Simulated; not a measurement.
# Cu2Se2, PBE +U: a self-consistent calculation at fixed positions

Program: an electronic-structure code (development build), plane waves with its own PAW datasets. The cell is a known structure type with other elements put in, at an estimated volume. It was generated, and needn't be a real material.

## Input

Lengths are in Å, energies in eV and positions fractional. Keys for the starting density, mixing and convergence are left out.

```yaml
crystal:
  lattice:
    - [5.20974342, 2.60487171, 2.60487171]
    - [2.60487171, 5.20974342, 2.60487171]
    - [2.60487171, 2.60487171, 5.20974342]
  atoms:
    - { symbol: Cu, position: [0.0, 0.0, 0.0], spin: 1.0 }
    - { symbol: Cu, position: [0.5, 0.5, 0.5], spin: 1.0 }
    - { symbol: Se, position: [0.25, 0.25, 0.25] }
    - { symbol: Se, position: [0.75, 0.75, 0.75] }
kpoints:
  mp_grid: { grid: [6, 6, 6], shift: [0.0, 0.0, 0.0] }
magnetization:
  spin_polarized: true
scf:
  occupations: { method: fermi_dirac, width: 0.0858 }
hamiltonian:
  pseudopotentials: { kind: paw }
  xc: pbe
  hubbard:
    projectors: all-electron-ortho-atomic
    sites: [{ species: Cu, l: d, u_eff: 3.68 }]
basis:
  ecutwfc: 420
```

## Result

- Free energy: -24187.7271 eV per cell, -6046.9318 eV per atom (its zero depends on the PAW datasets)
- Energy extrapolated to zero smearing: -24187.6982 eV per cell
- Valence electrons: 70
- k-points at the start of the run: 32
- Spin: collinear, with every site's spin moment under 0.01 μB

Electrons near each atom are the smooth valence density's integral over a sphere (radii in Å: Cu 1.40, Se 1.40). The spheres may overlap, only waves up to 11 Å⁻¹ are summed, and the values aren't ionic charges.

| Atom | Electrons |
|---|---|
| Cu 1 | 18.44 |
| Cu 2 | 18.44 |
| Se 3 | 14.90 |
| Se 4 | 14.90 |

Long-wave Fourier components of the smooth valence density, as the integral over the cell of the density times exp(-iG·r), in electrons:

| h k l | d, Å | Re | Im |
|---|---|---|---|
| 0 1 1 | 3.008 | 7.45 | 0.00 |
| 1 0 1 | 3.008 | 7.45 | 0.00 |
| 1 1 0 | 3.008 | 7.45 | 0.00 |
| 2 2 2 | 3.008 | 7.42 | 0.00 |
| 1 2 1 | 2.605 | 46.7 | 0.00 |
| 2 1 1 | 2.605 | 46.7 | 0.00 |
| 1 1 2 | 2.605 | 46.7 | 0.00 |
| 1 0 -1 | 1.842 | 35.6 | 0.00 |
| 1 -1 0 | 1.842 | 35.6 | 0.00 |
| 0 1 -1 | 1.842 | 35.6 | 0.00 |
| 2 3 3 | 1.842 | 35.6 | 0.00 |
| 3 2 3 | 1.842 | 35.6 | 0.00 |
| 3 3 2 | 1.842 | 35.6 | 0.00 |
| 0 0 2 | 1.571 | 6.34 | 0.00 |

This state isn't known to be the ground state.
